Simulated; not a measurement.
# SnSe4Cu2Hg, PBE: a self-consistent calculation at fixed positions

Program: an electronic-structure code (development build), plane waves with its own PAW datasets. The cell is strained, with displaced atoms. It was generated, and needn't be a real material.

## Input

Lengths are in Å, energies in eV and positions fractional. Keys for the starting density, mixing and convergence are left out.

```yaml
crystal:
  lattice:
    - [-0.007875, 5.663842, -0.020529]
    - [5.703378, -0.007875, 0.016036]
    - [2.832045, 2.848091, -5.548481]
  atoms:
    - { symbol: Sn, position: [0.503133, 0.520825, 0.006535] }
    - { symbol: Se, position: [0.392459, 0.407739, 0.718834] }
    - { symbol: Se, position: [0.596489, 0.111375, 0.273778] }
    - { symbol: Se, position: [0.865281, 0.877036, 0.723482] }
    - { symbol: Se, position: [0.126534, 0.594358, 0.291099] }
    - { symbol: Cu, position: [0.756223, 0.251819, 0.488089] }
    - { symbol: Cu, position: [0.258054, 0.759275, 0.499416] }
    - { symbol: Hg, position: [0.977895, 0.011444, 0.015678] }
kpoints:
  mp_grid: { grid: [4, 4, 3], shift: [0.0, 0.5, 0.0] }
magnetization:
  spin_polarized: false
scf:
  occupations: { method: fermi_dirac }
  lower_state_search: "off"
hamiltonian:
  pseudopotentials: { kind: paw }
  xc: pbe
basis:
  ecutwfc: 420
```

## Result

- Free energy: -54965.2251 eV per cell, -6870.6531 eV per atom (its zero depends on the PAW datasets)
- Energy extrapolated to zero smearing: -54965.2224 eV per cell
- Valence electrons: 136
- k-points at the start of the run: 24
- Spin: not polarised

Electrons near each atom are the smooth valence density's integral over a sphere (radii in Å: Sn 1.40, Se 1.40, Cu 1.40, Hg 1.40). The spheres may overlap, only waves up to 11 Å⁻¹ are summed, and the values aren't ionic charges.

| Atom | Electrons |
|---|---|
| Sn 1 | 12.51 |
| Se 2 | 15.16 |
| Se 3 | 15.35 |
| Se 4 | 15.27 |
| Se 5 | 15.26 |
| Cu 6 | 18.69 |
| Cu 7 | 18.88 |
| Hg 8 | 18.68 |

Long-wave Fourier components of the smooth valence density, as its integral over the cell times exp(-iG·r), in electrons:

| h k l | d, Å | Re | Im |
|---|---|---|---|
| 0 0 1 | 5.546 | -16.9 | -3.32 |
| 0 1 0 | 5.084 | 3.85 | 1.11 |
| 0 1 1 | 5.061 | 2.01 | -2.66 |
| 1 0 1 | 5.059 | 3.31 | 2.93 |
| 1 0 0 | 5.029 | 1.91 | 2.23 |
| 1 -1 0 | 4.024 | -7.59 | 8.11 |
| 1 1 1 | 4.013 | -7.29 | -1.74 |
| 1 -1 1 | 3.271 | 51.9 | 46.9 |
| 1 1 2 | 3.253 | 52.6 | -48.0 |
| 1 1 0 | 3.249 | 49.8 | 41.8 |
| 1 -1 -1 | 3.243 | 52.4 | -41.4 |
| 0 1 -1 | 3.111 | 9.28 | 1.21 |
| 1 0 2 | 3.106 | 7.39 | 1.50 |
| 0 1 2 | 3.095 | 7.27 | -2.91 |

This state isn't known to be the ground state.
